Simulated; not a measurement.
# Bi2O6Al2, r2SCAN: a self-consistent calculation at fixed positions

Program: an electronic-structure code (development build), plane waves with its own PAW datasets. The cell matches entry 4002369 of the Crystallography Open Database, at 0.976 times its volume per atom.

## Input

Lengths are in Å, energies in eV and positions fractional. Keys for the starting density, mixing and convergence are left out.

```yaml
crystal:
  lattice:
    - [2.666449, 4.61842, 0.0]
    - [-2.666449, 4.61842, 0.0]
    - [0.0, -3.078947, 4.429101]
  atoms:
    - { symbol: Bi, position: [0.0, 0.0, 0.0] }
    - { symbol: Bi, position: [0.5, 0.5, 0.5] }
    - { symbol: O, position: [0.4907, 0.4354, 0.8743] }
    - { symbol: O, position: [0.9482, 0.4907, 0.8743] }
    - { symbol: O, position: [0.4354, 0.9482, 0.8743] }
    - { symbol: O, position: [0.4482, 0.9354, 0.3743] }
    - { symbol: O, position: [0.9354, 0.9907, 0.3743] }
    - { symbol: O, position: [0.9907, 0.4482, 0.3743] }
    - { symbol: Al, position: [0.2222, 0.2222, 0.6666] }
    - { symbol: Al, position: [0.7222, 0.7222, 0.1666] }
kpoints:
  mp_grid: { grid: [4, 4, 4], shift: [0.0, 0.0, 0.5] }
magnetization:
  spin_polarized: false
scf:
  occupations: { method: fermi_dirac }
  lower_state_search: "off"
hamiltonian:
  pseudopotentials: { kind: paw }
  xc: r2scan
basis:
  ecutwfc: 500
```

## Result

- Free energy: -29321.4003 eV per cell, -2932.1400 eV per atom (its zero depends on the PAW datasets)
- Energy extrapolated to zero smearing: -29321.4003 eV per cell
- Valence electrons: 72
- k-points at the start of the run: 10
- Spin: not polarised

Electrons near each atom are the smooth valence density's integral over a sphere (radii in Å: Bi 1.40, O 0.95, Al 1.40). The spheres may overlap, only waves up to 11 Å⁻¹ are summed, and the values aren't ionic charges.

| Atom | Electrons |
|---|---|
| Bi 1 | 12.70 |
| Bi 2 | 12.70 |
| O 3 | 5.84 |
| O 4 | 5.84 |
| O 5 | 5.84 |
| O 6 | 5.84 |
| O 7 | 5.84 |
| O 8 | 5.84 |
| Al 9 | 3.92 |
| Al 10 | 3.92 |

Long-wave Fourier components of the smooth valence density, as its integral over the cell times exp(-iG·r), in electrons:

| h k l | d, Å | Re | Im |
|---|---|---|---|
| 0 1 -1 | 3.792 | 9.49 | 6.62 |
| 1 0 -1 | 3.792 | 9.49 | 6.62 |
| 1 1 0 | 3.792 | 9.49 | -6.62 |
| 1 1 -2 | 2.697 | 9.37 | 6.14 |
| 0 1 1 | 2.697 | 9.37 | -6.14 |
| 1 0 1 | 2.697 | 9.37 | -6.14 |
| 1 2 -1 | 2.666 | 5.66 | 0.00 |
| 1 -1 0 | 2.666 | 5.66 | 0.00 |
| 2 1 -1 | 2.666 | 5.66 | 0.00 |
| 1 2 0 | 2.284 | 3.56 | -3.49 |
| 1 2 -2 | 2.284 | -3.56 | -3.49 |
| 1 -1 1 | 2.284 | 3.56 | -3.49 |
| 1 -1 -1 | 2.284 | -3.56 | -3.49 |
| 2 1 0 | 2.284 | -3.56 | 3.49 |

This state isn't known to be the ground state.
